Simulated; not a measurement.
# PrAs, PBE: a self-consistent calculation at fixed positions

Program: an electronic-structure code (development build), plane waves with its own PAW datasets. The cell is a known structure type with other elements put in, then strained and with its atoms displaced. It was generated, and needn't be a real material.

## Input

Lengths are in Å, energies in eV and positions fractional. Keys for the starting density, mixing and convergence are left out.

```yaml
crystal:
  lattice:
    - [-0.041768, 3.050386, 3.045038]
    - [2.995508, 0.034303, 2.968968]
    - [3.03241, 3.011218, -0.0026]
  atoms:
    - { symbol: Pr, position: [0.467226, 0.614468, 0.447033] }
    - { symbol: As, position: [0.068252, 0.010526, 0.909215] }
kpoints:
  mp_grid: { grid: [5, 5, 5], shift: [0.0, 0.0, 0.5] }
magnetization:
  spin_polarized: false
scf:
  occupations: { method: fermi_dirac }
  lower_state_search: "off"
hamiltonian:
  pseudopotentials: { kind: paw }
  xc: pbe
basis:
  ecutwfc: 420
```

## Result

- Free energy: -11792.6007 eV per cell, -5896.3004 eV per atom (its zero depends on the PAW datasets)
- Energy extrapolated to zero smearing: -11792.3644 eV per cell
- Valence electrons: 28
- k-points at the start of the run: 63
- Spin: not polarised

Electrons near each atom are the smooth valence density's integral over a sphere (radii in Å: Pr 1.40, As 1.40). The spheres may overlap, only waves up to 11 Å⁻¹ are summed, and the values aren't ionic charges.

| Atom | Electrons |
|---|---|
| Pr 1 | 10.46 |
| As 2 | 14.25 |

Long-wave Fourier components of the smooth valence density, as its integral over the cell times exp(-iG·r), in electrons:

| h k l | d, Å | Re | Im |
|---|---|---|---|
| 1 0 0 | 3.546 | 3.46 | -6.11 |
| 0 0 1 | 3.485 | 2.95 | 3.81 |
| 1 1 1 | 3.482 | 4.43 | 2.06 |
| 0 1 0 | 3.429 | 6.00 | 3.68 |
| 0 1 1 | 3.034 | 14.1 | 2.83 |
| 1 0 1 | 3.013 | 14.9 | 4.29 |
| 1 1 0 | 3.007 | 13.8 | -7.56 |
| 1 0 -1 | 2.164 | 7.14 | -6.83 |
| 2 1 1 | 2.155 | 10.2 | -2.58 |
| 1 -1 0 | 2.139 | 8.86 | -0.36 |
| 1 1 2 | 2.137 | 8.91 | 4.99 |
| 1 2 1 | 2.108 | 9.23 | -2.14 |
| 0 1 -1 | 2.103 | 7.42 | -6.90 |
| 1 -1 -1 | 1.845 | 2.27 | -6.27 |

This state isn't known to be the ground state.
